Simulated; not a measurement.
# Zr2Rh2, PBE: a self-consistent calculation at fixed positions

Program: an electronic-structure code (development build), plane waves with its own PAW datasets. The cell is strained, with displaced atoms. It was generated, and needn't be a real material.

## Input

Lengths are in Å, energies in eV and positions fractional. Keys for the starting density, mixing and convergence are left out.

```yaml
crystal:
  lattice:
    - [6.786385, -0.004834, 0.017206]
    - [-0.002417, 3.390234, -0.001841]
    - [0.008603, -0.001841, 3.372989]
  atoms:
    - { symbol: Zr, position: [0.255812, 0.560008, 0.464053] }
    - { symbol: Zr, position: [0.762594, 0.528455, 0.524013] }
    - { symbol: Rh, position: [0.988703, 0.980859, 0.948432] }
    - { symbol: Rh, position: [0.485866, 0.9869, 0.018144] }
kpoints:
  mp_grid: { grid: [3, 5, 5], shift: [0.0, 0.0, 0.0] }
magnetization:
  spin_polarized: false
scf:
  occupations: { method: fermi_dirac }
  lower_state_search: "off"
hamiltonian:
  pseudopotentials: { kind: paw }
  xc: pbe
basis:
  ecutwfc: 420
```

## Result

- Free energy: -21176.0801 eV per cell, -5294.0200 eV per atom (its zero depends on the PAW datasets)
- Energy extrapolated to zero smearing: -21176.0027 eV per cell
- Valence electrons: 58
- k-points at the start of the run: 38
- Spin: not polarised

Electrons near each atom are the smooth valence density's integral over a sphere (radii in Å: Zr 1.40, Rh 1.40). The spheres may overlap, only waves up to 11 Å⁻¹ are summed, and the values aren't ionic charges.

| Atom | Electrons |
|---|---|
| Zr 1 | 10.00 |
| Zr 2 | 9.99 |
| Rh 3 | 16.28 |
| Rh 4 | 16.23 |

Long-wave Fourier components of the smooth valence density, as its integral over the cell times exp(-iG·r), in electrons:

| h k l | d, Å | Re | Im |
|---|---|---|---|
| 1 0 0 | 6.786 | 0.46 | -0.30 |
| 2 0 0 | 3.393 | 9.94 | 5.37 |
| 0 1 0 | 3.390 | 10.6 | 6.14 |
| 0 0 1 | 3.373 | 9.72 | 1.93 |
| 1 -1 0 | 3.035 | -1.42 | -0.92 |
| 1 1 0 | 3.031 | 0.83 | -0.09 |
| 1 0 1 | 3.027 | -3.31 | 4.54 |
| 1 0 -1 | 3.014 | 1.83 | -5.11 |
| 2 -1 0 | 2.400 | 25.5 | 2.38 |
| 2 0 1 | 2.398 | 24.5 | 3.73 |
| 2 1 0 | 2.397 | 24.3 | 1.11 |
| 0 1 -1 | 2.392 | 24.5 | -2.61 |
| 0 1 1 | 2.390 | 24.4 | 1.35 |
| 2 0 -1 | 2.386 | 24.8 | -0.38 |

This state isn't known to be the ground state.
